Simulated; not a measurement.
# In2Li4Au2, r2SCANh: a self-consistent calculation at fixed positions

Program: an electronic-structure code (development build), plane waves with its own PAW datasets. The cell is a crystal's, with a point defect. It was generated, and needn't be a real material.

## Input

Lengths are in Å, energies in eV and positions fractional. Keys for the starting density, mixing and convergence are left out.

```yaml
crystal:
  lattice:
    - [-3.35389, -0.005972, 3.248004]
    - [3.277139, 0.012094, 3.171254]
    - [0.018065, 6.413776, 0.006122]
  atoms:
    - { symbol: In, position: [0.003166, 0.996425, 0.999227] }
    - { symbol: In, position: [0.504289, 0.500141, 0.495687] }
    - { symbol: Li, position: [0.995318, 0.49041, 0.254205] }
    - { symbol: Li, position: [0.512543, 0.991382, 0.74908] }
    - { symbol: Au, position: [0.980594, 0.518149, 0.751588] }
    - { symbol: Li, position: [0.501558, 0.997969, 0.257343] }
    - { symbol: Li, position: [0.999094, 0.990713, 0.50338] }
    - { symbol: Au, position: [0.492121, 0.493041, 0.00119] }
kpoints:
  mp_grid: { grid: [2, 2, 2], shift: [0, 0, 0] }
magnetization:
  spin_polarized: false
scf:
  occupations: { method: fermi_dirac }
hamiltonian:
  pseudopotentials: { kind: paw }
  xc: r2scanh
basis:
  ecutwfc: 500
```

## Result

The hybrid ran on the mesh above. Its free energy and density were then corrected to a 4×4×3 mesh, by adding the change that an r2SCAN run showed between the two meshes.

- Free energy: -38371.8118 eV per cell, -4796.4765 eV per atom (its zero depends on the PAW datasets)
- Valence electrons: 76
- k-points at the start of the run: 8
- Spin: not polarised

Electrons near each atom are the smooth valence density's integral over a sphere (radii in Å: In 1.40, Li 1.40, Au 1.40). The spheres may overlap, only waves up to 11 Å⁻¹ are summed, and the values aren't ionic charges.

| Atom | Electrons |
|---|---|
| In 1 | 11.49 |
| In 2 | 11.51 |
| Li 3 | 2.77 |
| Li 4 | 2.79 |
| Au 5 | 17.95 |
| Li 6 | 2.82 |
| Li 7 | 2.69 |
| Au 8 | 17.84 |

Long-wave Fourier components of the smooth valence density, as its integral over the cell times exp(-iG·r), in electrons:

| h k l | d, Å | Re | Im |
|---|---|---|---|
| 0 0 1 | 6.414 | 14.4 | 14.0 |
| 1 0 0 | 4.666 | -0.14 | 1.47 |
| 0 1 0 | 4.558 | -25.8 | 1.46 |
| 1 0 -1 | 3.778 | 3.94 | -13.3 |
| 1 0 1 | 3.769 | 0.39 | 11.1 |
| 0 1 1 | 3.724 | -0.01 | -11.7 |
| 0 1 -1 | 3.706 | 3.57 | 10.6 |
| 1 -1 0 | 3.315 | 12.8 | -3.21 |
| 1 1 0 | 3.209 | 12.1 | 0.87 |
| 0 0 2 | 3.207 | 12.1 | 0.62 |
| 1 -1 -1 | 2.951 | 7.22 | 9.64 |
| 1 -1 1 | 2.938 | 12.3 | -9.58 |
| 1 1 1 | 2.872 | 9.36 | -8.54 |
| 1 1 -1 | 2.868 | 9.60 | 10.8 |

This state isn't known to be the ground state.
